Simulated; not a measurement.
# SbF, r2SCAN: a self-consistent calculation at fixed positions

Program: an electronic-structure code (development build), plane waves with its own PAW datasets. The system is an isolated atom, molecule or cluster in a periodic box.

## Input

Lengths are in Å, energies in eV and positions fractional. Keys for the starting density, mixing and convergence are left out.

```yaml
crystal:
  lattice:
    - [12.324306, 0.0, 0.0]
    - [0.0, 12.623125, 0.0]
    - [0.0, 0.0, 11.837452]
  atoms:
    - { symbol: Sb, position: [0.048952, 0.741441, 0.350407] }
    - { symbol: F, position: [0.973518, 0.647702, 0.46167] }
kpoints:
  mp_grid: { grid: [1, 1, 1], shift: [0.0, 0.0, 0.0] }
magnetization:
  spin_polarized: false
scf:
  occupations: { method: cold, width: 0.0553 }
  lower_state_search: "off"
hamiltonian:
  pseudopotentials: { kind: paw }
  xc: r2scan
basis:
  ecutwfc: 500
```

## Result

- Free energy: -7305.7164 eV per cell, -3652.8582 eV per atom (its zero depends on the PAW datasets)
- Energy extrapolated to zero smearing: -7305.7043 eV per cell
- Valence electrons: 22
- k-points at the start of the run: 1
- Spin: not polarised

Electrons near each atom are the smooth valence density's integral over a sphere (radii in Å: Sb 1.40, F 0.96). The spheres may overlap, only waves up to 11 Å⁻¹ are summed, and the values aren't ionic charges.

| Atom | Electrons |
|---|---|
| Sb 1 | 12.90 |
| F 2 | 6.67 |

Long-wave Fourier components of the smooth valence density, as its integral over the cell times exp(-iG·r), in electrons:

| h k l | d, Å | Re | Im |
|---|---|---|---|
| 0 1 0 | 12.623 | -5.04 | 19.9 |
| 1 0 0 | 12.324 | 20.5 | -3.10 |
| 0 0 1 | 11.838 | -15.2 | -13.1 |
| 1 1 0 | 8.818 | -1.63 | 18.1 |
| 1 -1 0 | 8.818 | -8.03 | -19.0 |
| 0 1 1 | 8.635 | 16.8 | -11.9 |
| 0 1 -1 | 8.635 | -7.85 | -15.0 |
| 1 0 1 | 8.537 | -17.4 | -10.8 |
| 1 0 -1 | 8.537 | -11.3 | 13.4 |
| 1 1 1 | 7.072 | 14.3 | -13.6 |
| 1 1 -1 | 7.072 | -8.58 | -10.6 |
| 1 -1 1 | 7.072 | -5.56 | 17.7 |
| 1 -1 -1 | 7.072 | 17.1 | 8.68 |
| 0 2 0 | 6.312 | -14.6 | -7.87 |

This state isn't known to be the ground state.
